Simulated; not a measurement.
# PrMg, r2SCAN: a self-consistent calculation at fixed positions

Program: an electronic-structure code (development build), plane waves with its own PAW datasets. The cell is a known structure type with other elements put in, then strained and with its atoms displaced. It was generated, and needn't be a real material.

## Input

Lengths are in Å, energies in eV and positions fractional. Keys for the starting density, mixing and convergence are left out.

```yaml
crystal:
  lattice:
    - [3.778869, 0.021766, 0.06659]
    - [0.021766, 3.80296, -0.139545]
    - [0.06659, -0.139545, 3.747707]
  atoms:
    - { symbol: Pr, position: [0.48379, 0.510683, 0.500442], spin: 2.0 }
    - { symbol: Mg, position: [0.962253, 0.991043, 0.994973], spin: 0.0 }
kpoints:
  mp_grid: { grid: [5, 5, 5], shift: [0.0, 0.0, 0.5] }
magnetization:
  spin_polarized: true
scf:
  occupations: { method: fermi_dirac }
hamiltonian:
  pseudopotentials: { kind: paw }
  xc: r2scan
basis:
  ecutwfc: 500
```

## Result

- Free energy: -8875.1223 eV per cell, -4437.5611 eV per atom (its zero depends on the PAW datasets)
- Energy extrapolated to zero smearing: -8875.0813 eV per cell
- Valence electrons: 23
- k-points at the start of the run: 63
- Spin: collinear
- Total spin moment of the cell: about 2.8 μB

Electrons near each atom are the smooth valence density's integral over a sphere (radii in Å: Pr 1.40, Mg 1.40). The spheres may overlap, only waves up to 11 Å⁻¹ are summed, and the values aren't ionic charges. The spin moments are the program's own, from other spheres that don't overlap.

| Atom | Electrons | Spin moment, μB |
|---|---|---|
| Pr 1 | 10.49 | 2.36 |
| Mg 2 | 9.03 | 0.03 |

Long-wave Fourier components of the smooth valence density, as its integral over the cell times exp(-iG·r), in electrons:

| h k l | d, Å | Re | Im |
|---|---|---|---|
| 0 1 0 | 3.795 | 0.46 | 0.95 |
| 1 0 0 | 3.777 | 0.29 | 1.10 |
| 0 0 1 | 3.738 | 0.51 | 0.27 |
| 0 1 -1 | 2.768 | 11.7 | -0.15 |
| 1 0 1 | 2.706 | 11.2 | 2.27 |
| 1 1 0 | 2.695 | 11.2 | 2.11 |
| 1 -1 0 | 2.659 | 11.2 | 1.99 |
| 1 0 -1 | 2.610 | 11.0 | 1.82 |
| 0 1 1 | 2.570 | 10.9 | 0.27 |
| 1 -1 1 | 2.251 | 2.56 | 0.72 |
| 1 1 -1 | 2.215 | 2.53 | 1.44 |
| 1 1 1 | 2.159 | 2.54 | 1.80 |
| 1 -1 -1 | 2.092 | 2.99 | 0.39 |
| 0 2 0 | 1.897 | 7.69 | 0.33 |

This state isn't known to be the ground state. An open f shell has many self-consistent states, and a run often ends in a higher one.
